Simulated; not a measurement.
# O8Cr4Ni2, PBE +U: a self-consistent calculation at fixed positions

Program: an electronic-structure code (development build), plane waves with its own PAW datasets. The cell is a known structure type with other elements put in, at an estimated volume. It was generated, and needn't be a real material.

## Input

Lengths are in Å, energies in eV and positions fractional. Keys for the starting density, mixing and convergence are left out.

```yaml
crystal:
  lattice:
    - [0.0, 4.07489909, 4.07489909]
    - [4.07489909, 0.0, 4.07489909]
    - [4.07489909, 4.07489909, 0.0]
  atoms:
    - { symbol: O, position: [0.375, 0.375, 0.375] }
    - { symbol: O, position: [0.375, 0.875, 0.875] }
    - { symbol: O, position: [0.375, 0.375, 0.875] }
    - { symbol: O, position: [0.875, 0.375, 0.875] }
    - { symbol: O, position: [0.875, 0.375, 0.375] }
    - { symbol: O, position: [0.875, 0.875, 0.875] }
    - { symbol: O, position: [0.375, 0.875, 0.375] }
    - { symbol: O, position: [0.875, 0.875, 0.375] }
    - { symbol: Cr, position: [0.625, 0.625, 0.625], spin: 3.0 }
    - { symbol: Cr, position: [0.125, 0.625, 0.625], spin: 3.0 }
    - { symbol: Cr, position: [0.625, 0.625, 0.125], spin: 3.0 }
    - { symbol: Cr, position: [0.625, 0.125, 0.625], spin: -3.0 }
    - { symbol: Ni, position: [0.0, 0.0, 0.0], spin: -2.0 }
    - { symbol: Ni, position: [0.25, 0.25, 0.25], spin: -2.0 }
kpoints:
  mp_grid: { grid: [4, 4, 4], shift: [0.0, 0.0, 0.0] }
magnetization:
  spin_polarized: true
scf:
  occupations: { method: fermi_dirac }
hamiltonian:
  pseudopotentials: { kind: paw }
  xc: pbe
  hubbard:
    projectors: all-electron-ortho-atomic
    sites:
      - { species: Cr, l: d, u_eff: 3.69 }
      - { species: Ni, l: d, u_eff: 4.55 }
basis:
  ecutwfc: 420
```

## Result

- Free energy: -29718.1651 eV per cell, -2122.7261 eV per atom (its zero depends on the PAW datasets)
- Energy extrapolated to zero smearing: -29718.1649 eV per cell
- Valence electrons: 140
- k-points at the start of the run: 13
- Spin: collinear
- Total spin moment of the cell: about 2.0 μB

Electrons near each atom are the smooth valence density's integral over a sphere (radii in Å: O 0.95, Cr 1.40, Ni 1.38). The spheres may overlap, only waves up to 11 Å⁻¹ are summed, and the values aren't ionic charges. The spin moments are the program's own, from other spheres that don't overlap.

| Atom | Electrons | Spin moment, μB |
|---|---|---|
| O 1 | 5.82 | -0.06 |
| O 2 | 5.82 | -0.06 |
| O 3 | 5.82 | -0.06 |
| O 4 | 5.83 | -0.07 |
| O 5 | 5.82 | -0.06 |
| O 6 | 5.82 | -0.06 |
| O 7 | 5.83 | -0.07 |
| O 8 | 5.82 | -0.06 |
| Cr 9 | 13.86 | 2.50 |
| Cr 10 | 13.86 | 2.50 |
| Cr 11 | 13.86 | 2.50 |
| Cr 12 | 13.85 | -2.53 |
| Ni 13 | 19.31 | -1.51 |
| Ni 14 | 19.31 | -1.51 |

Long-wave Fourier components of the smooth valence density, as its integral over the cell times exp(-iG·r), in electrons:

| h k l | d, Å | Re | Im |
|---|---|---|---|
| 0 0 1 | 4.705 | -0.54 | 0.54 |
| 0 1 0 | 4.705 | -0.61 | 0.61 |
| 1 0 0 | 4.705 | -0.54 | 0.54 |
| 1 1 1 | 4.705 | -0.54 | -0.54 |
| 0 1 1 | 4.075 | 0.00 | 0.04 |
| 1 0 1 | 4.075 | 0.00 | -0.04 |
| 1 1 0 | 4.075 | 0.00 | 0.04 |
| 0 1 -1 | 2.881 | 26.3 | 0.00 |
| 1 0 -1 | 2.881 | 26.4 | 0.00 |
| 1 1 2 | 2.881 | 26.4 | 0.00 |
| 1 2 1 | 2.881 | 26.3 | 0.00 |
| 1 -1 0 | 2.881 | 26.3 | 0.00 |
| 2 1 1 | 2.881 | 26.4 | 0.00 |
| 0 1 2 | 2.457 | 23.5 | 23.5 |

This state isn't known to be the ground state.
